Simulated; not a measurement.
# Br4Zn8N4, r2SCAN: a self-consistent calculation at fixed positions

Program: an electronic-structure code (development build), plane waves with its own PAW datasets. The cell is a slab in vacuum. It was generated, and needn't be a real material.

## Input

Lengths are in Å, energies in eV and positions fractional. Keys for the starting density, mixing and convergence are left out.

```yaml
crystal:
  lattice:
    - [9.899624, 0.0, 0.0]
    - [-0.009145, 6.299763, 0.0]
    - [0.0, 0.0, 20.84165472]
  atoms:
    - { symbol: Br, position: [0.959688, 0.410026, 0.5921629] }
    - { symbol: Br, position: [0.621431, 0.612672, 0.53879457] }
    - { symbol: Br, position: [0.468298, 0.092598, 0.58922446] }
    - { symbol: Br, position: [0.133847, 0.957096, 0.52511899] }
    - { symbol: Zn, position: [0.371505, 0.617786, 0.42635483] }
    - { symbol: Zn, position: [0.814329, 0.343154, 0.44559191] }
    - { symbol: Zn, position: [0.873622, 0.863792, 0.42865244] }
    - { symbol: Zn, position: [0.310523, 0.082298, 0.45995933] }
    - { symbol: Zn, position: [0.326025, 0.448177, 0.56541365] }
    - { symbol: Zn, position: [0.084615, 0.569819, 0.46577313] }
    - { symbol: Zn, position: [0.800695, 0.026145, 0.56931032] }
    - { symbol: Zn, position: [0.5981, 0.944261, 0.45314234] }
    - { symbol: "N", position: [0.272175, 0.411394, 0.47880587] }
    - { symbol: "N", position: [0.916164, 0.554172, 0.4191728] }
    - { symbol: "N", position: [0.783197, 0.092033, 0.48213082] }
    - { symbol: "N", position: [0.426555, 0.963299, 0.4078371] }
kpoints:
  mp_grid: { grid: [2, 3, 1], shift: [0.0, 0.0, 0.0] }
magnetization:
  spin_polarized: false
scf:
  occupations: { method: fermi_dirac, width: 0.0516 }
  lower_state_search: "off"
hamiltonian:
  pseudopotentials: { kind: paw }
  xc: r2scan
efield:
  axis: 3
  dipole_correction: true
basis:
  ecutwfc: 500
```

## Result

- Free energy: -39313.4592 eV per cell, -2457.0912 eV per atom (its zero depends on the PAW datasets)
- Energy extrapolated to zero smearing: -39313.4563 eV per cell
- Valence electrons: 144
- k-points at the start of the run: 4
- Spin: not polarised

Electrons near each atom are the smooth valence density's integral over a sphere (radii in Å: Br 1.40, Zn 1.40, N 1.02). The spheres may overlap, only waves up to 11 Å⁻¹ are summed, and the values aren't ionic charges.

| Atom | Electrons |
|---|---|
| Br 1 | 6.00 |
| Br 2 | 6.04 |
| Br 3 | 6.03 |
| Br 4 | 6.12 |
| Zn 5 | 11.12 |
| Zn 6 | 12.06 |
| Zn 7 | 11.24 |
| Zn 8 | 11.82 |
| Zn 9 | 11.06 |
| Zn 10 | 11.27 |
| Zn 11 | 11.00 |
| Zn 12 | 11.29 |
| N 13 | 4.78 |
| N 14 | 4.86 |
| N 15 | 4.94 |
| N 16 | 4.77 |

Long-wave Fourier components of the smooth valence density, as its integral over the cell times exp(-iG·r), in electrons:

| h k l | d, Å | Re | Im |
|---|---|---|---|
| 0 0 1 | 20.842 | -132 | -9.79 |
| 0 0 2 | 10.421 | 99.8 | 19.1 |
| 1 0 0 | 9.900 | -1.07 | 1.48 |
| 1 0 1 | 8.942 | 0.86 | -1.28 |
| 1 0 -1 | 8.942 | 0.43 | -0.47 |
| 1 0 2 | 7.177 | -0.12 | 0.34 |
| 1 0 -2 | 7.177 | 1.06 | -1.89 |
| 0 0 3 | 6.947 | -56.9 | -26.9 |
| 0 1 0 | 6.300 | 4.40 | 0.72 |
| 0 1 1 | 6.030 | 5.45 | -1.47 |
| 0 1 -1 | 6.030 | -13.7 | 0.34 |
| 1 0 3 | 5.687 | -0.77 | 0.90 |
| 1 0 -3 | 5.687 | -3.00 | 5.25 |
| 0 1 2 | 5.391 | -12.3 | 1.54 |

This state isn't known to be the ground state.
